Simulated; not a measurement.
# Ga4Cl4Te4, r2SCAN: a self-consistent calculation at fixed positions

Program: an electronic-structure code (development build), plane waves with its own PAW datasets. The cell is a slab in vacuum. It was generated, and needn't be a real material.

## Input

Lengths are in Å, energies in eV and positions fractional. Keys for the starting density, mixing and convergence are left out.

```yaml
crystal:
  lattice:
    - [5.917389, 0.0, 0.0]
    - [-0.601131, 15.445157, 0.0]
    - [0.0, 0.0, 11.653306]
  atoms:
    - { symbol: Ga, position: [0.022416, 0.259539, 0.26655] }
    - { symbol: Ga, position: [0.981324, 0.672153, 0.072953] }
    - { symbol: Ga, position: [0.5405, 0.173174, 0.067749] }
    - { symbol: Ga, position: [0.465096, 0.74703, 0.268132] }
    - { symbol: Cl, position: [0.262949, 0.365463, 0.309988] }
    - { symbol: Cl, position: [0.737583, 0.558248, 0.021799] }
    - { symbol: Cl, position: [0.742211, 0.070916, 0.020119] }
    - { symbol: Cl, position: [0.226855, 0.858018, 0.319421] }
    - { symbol: Te, position: [0.261413, 0.104926, 0.22777] }
    - { symbol: Te, position: [0.754861, 0.818629, 0.119216] }
    - { symbol: Te, position: [0.746316, 0.322792, 0.116984] }
    - { symbol: Te, position: [0.260215, 0.6119, 0.22756] }
kpoints:
  mp_grid: { grid: [3, 2, 1], shift: [0.5, 0.0, 0.0] }
magnetization:
  spin_polarized: false
scf:
  occupations: { method: fermi_dirac, width: 0.0306 }
  lower_state_search: "off"
hamiltonian:
  pseudopotentials: { kind: paw }
  xc: r2scan
basis:
  ecutwfc: 500
```

## Result

- Free energy: -47478.9651 eV per cell, -3956.5804 eV per atom (its zero depends on the PAW datasets)
- Energy extrapolated to zero smearing: -47478.9651 eV per cell
- Valence electrons: 144
- k-points at the start of the run: 4
- Spin: not polarised

Electrons near each atom are the smooth valence density's integral over a sphere (radii in Å: Ga 1.40, Cl 1.28, Te 1.40). The spheres may overlap, only waves up to 11 Å⁻¹ are summed, and the values aren't ionic charges.

| Atom | Electrons |
|---|---|
| Ga 1 | 11.87 |
| Ga 2 | 11.77 |
| Ga 3 | 12.05 |
| Ga 4 | 11.94 |
| Cl 5 | 6.21 |
| Cl 6 | 6.16 |
| Cl 7 | 6.27 |
| Cl 8 | 6.16 |
| Te 9 | 13.99 |
| Te 10 | 14.02 |
| Te 11 | 14.08 |
| Te 12 | 14.14 |

Long-wave Fourier components of the smooth valence density, as its integral over the cell times exp(-iG·r), in electrons:

| h k l | d, Å | Re | Im |
|---|---|---|---|
| 0 1 0 | 15.445 | -1.43 | 0.37 |
| 0 0 1 | 11.653 | 54.8 | -101 |
| 0 1 1 | 9.303 | 0.53 | 0.19 |
| 0 1 -1 | 9.303 | -1.61 | -2.35 |
| 0 2 0 | 7.723 | -42.9 | -21.2 |
| 0 2 1 | 6.437 | -22.3 | 16.9 |
| 0 2 -1 | 6.437 | -2.62 | -54.5 |
| 1 0 0 | 5.913 | -1.67 | 0.18 |
| 0 0 2 | 5.827 | -28.5 | -42.1 |
| 1 -1 0 | 5.595 | -12.7 | 1.11 |
| 1 1 0 | 5.452 | -6.47 | -0.82 |
| 0 1 2 | 5.452 | 0.74 | -0.78 |
| 0 1 -2 | 5.452 | 0.93 | -2.03 |
| 1 0 1 | 5.273 | -20.3 | 36.5 |

This state isn't known to be the ground state.
